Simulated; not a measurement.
# Zr, LDA: a self-consistent calculation at fixed positions

Program: an electronic-structure code (development build), plane waves with its own PAW datasets. The system is an isolated atom, molecule or cluster in a periodic box.

## Input

Lengths are in Å, energies in eV and positions fractional. Keys for the starting density, mixing and convergence are left out.

```yaml
crystal:
  lattice:
    - [9.270402, 0.0, 0.0]
    - [0.0, 9.270402, 0.0]
    - [0.0, 0.0, 9.270402]
  atoms:
    - { symbol: Zr, position: [0.5, 0.5, 0.5], spin: 2.0 }
kpoints:
  mp_grid: { grid: [1, 1, 1], shift: [0.0, 0.0, 0.0] }
magnetization:
  spin_polarized: true
scf:
  occupations: { method: fermi_dirac }
hamiltonian:
  pseudopotentials: { kind: paw }
  xc: lda
basis:
  ecutwfc: 420
```

## Result

- Free energy: -4070.3118 eV per cell, -4070.3118 eV per atom (its zero depends on the PAW datasets)
- Energy extrapolated to zero smearing: -4070.1089 eV per cell
- Valence electrons: 12
- k-points at the start of the run: 1
- Spin: collinear
- Total spin moment of the cell: about 2.6 μB

Electrons near each atom are the smooth valence density's integral over a sphere (radii in Å: Zr 1.40). The spheres may overlap, only waves up to 11 Å⁻¹ are summed, and the values aren't ionic charges. The spin moments are the program's own, from other spheres that don't overlap.

| Atom | Electrons | Spin moment, μB |
|---|---|---|
| Zr 1 | 9.79 | 2.60 |

Long-wave Fourier components of the smooth valence density, as its integral over the cell times exp(-iG·r), in electrons:

| h k l | d, Å | Re | Im |
|---|---|---|---|
| 0 0 1 | 9.270 | -10.8 | 0.00 |
| 0 1 0 | 9.270 | -10.8 | 0.00 |
| 1 0 0 | 9.270 | -10.8 | 0.00 |
| 0 1 1 | 6.555 | 9.90 | 0.00 |
| 0 1 -1 | 6.555 | 9.90 | 0.00 |
| 1 0 1 | 6.555 | 9.90 | 0.00 |
| 1 0 -1 | 6.555 | 9.90 | 0.00 |
| 1 1 0 | 6.555 | 9.90 | 0.00 |
| 1 -1 0 | 6.555 | 9.90 | 0.00 |
| 1 1 1 | 5.352 | -9.12 | 0.00 |
| 1 1 -1 | 5.352 | -9.12 | 0.00 |
| 1 -1 1 | 5.352 | -9.12 | 0.00 |
| 1 -1 -1 | 5.352 | -9.12 | 0.00 |
| 0 0 2 | 4.635 | 8.47 | 0.00 |

This state isn't known to be the ground state.
